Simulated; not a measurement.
# Pb8Y4, r2SCAN: a self-consistent calculation at fixed positions

Program: an electronic-structure code (development build), plane waves with its own PAW datasets. The cell is a slab in vacuum. It was generated, and needn't be a real material.

## Input

Lengths are in Å, energies in eV and positions fractional. Keys for the starting density, mixing and convergence are left out.

```yaml
crystal:
  lattice:
    - [4.381037, 0.0, 0.0]
    - [1.84309, -9.106912, 0.0]
    - [0.0, 0.0, 24.0423891]
  atoms:
    - { symbol: Pb, position: [0.497204, 0.032132, 0.42423718] }
    - { symbol: Pb, position: [0.655733, 0.809778, 0.58918585] }
    - { symbol: Pb, position: [0.694741, 0.696406, 0.46604532] }
    - { symbol: Pb, position: [0.807109, 0.502891, 0.63240603] }
    - { symbol: "Y", position: [0.124658, 0.745695, 0.37260892] }
    - { symbol: "Y", position: [0.2343, 0.556174, 0.52900324] }
    - { symbol: "Y", position: [0.921762, 0.183042, 0.35354224] }
    - { symbol: "Y", position: [0.015744, 0.963071, 0.51927551] }
    - { symbol: Pb, position: [0.876529, 0.322805, 0.48361657] }
    - { symbol: Pb, position: [0.014164, 0.087206, 0.64645776] }
    - { symbol: Pb, position: [0.30626, 0.425381, 0.40272108] }
    - { symbol: Pb, position: [0.429263, 0.212574, 0.56492907] }
kpoints:
  mp_grid: { grid: [4, 2, 1], shift: [0.5, 0.5, 0.0] }
magnetization:
  spin_polarized: false
scf:
  occupations: { method: fermi_dirac }
  lower_state_search: "off"
hamiltonian:
  pseudopotentials: { kind: paw }
  xc: r2scan
efield:
  axis: 3
  dipole_correction: true
basis:
  ecutwfc: 500
```

## Result

- Free energy: -110805.2149 eV per cell, -9233.7679 eV per atom (its zero depends on the PAW datasets)
- Energy extrapolated to zero smearing: -110805.0518 eV per cell
- Valence electrons: 156
- k-points at the start of the run: 4
- Spin: not polarised

Electrons near each atom are the smooth valence density's integral over a sphere (radii in Å: Pb 1.40, Y 1.40). The spheres may overlap, only waves up to 11 Å⁻¹ are summed, and the values aren't ionic charges.

| Atom | Electrons |
|---|---|
| Pb 1 | 12.16 |
| Pb 2 | 12.16 |
| Pb 3 | 12.28 |
| Pb 4 | 11.97 |
| Y 5 | 8.75 |
| Y 6 | 8.93 |
| Y 7 | 8.75 |
| Y 8 | 8.88 |
| Pb 9 | 12.16 |
| Pb 10 | 11.95 |
| Pb 11 | 12.18 |
| Pb 12 | 12.12 |

Long-wave Fourier components of the smooth valence density, as its integral over the cell times exp(-iG·r), in electrons:

| h k l | d, Å | Re | Im |
|---|---|---|---|
| 0 0 1 | 24.042 | -129 | 2.38 |
| 0 0 2 | 12.021 | 64.6 | -2.01 |
| 0 1 0 | 9.107 | 1.09 | -8.25 |
| 0 1 1 | 8.516 | 0.26 | 6.53 |
| 0 1 -1 | 8.516 | 0.95 | 3.18 |
| 0 0 3 | 8.014 | -3.16 | -1.31 |
| 0 1 2 | 7.259 | -2.89 | -0.96 |
| 0 1 -2 | 7.259 | -4.80 | 4.97 |
| 0 1 3 | 6.016 | 3.84 | -2.12 |
| 0 1 -3 | 6.016 | 6.77 | -9.55 |
| 0 0 4 | 6.011 | -26.0 | 4.78 |
| 0 1 4 | 5.016 | -3.07 | -0.55 |
| 0 1 -4 | 5.016 | -5.08 | 7.44 |
| 0 0 5 | 4.809 | 20.8 | -5.07 |

This state isn't known to be the ground state.
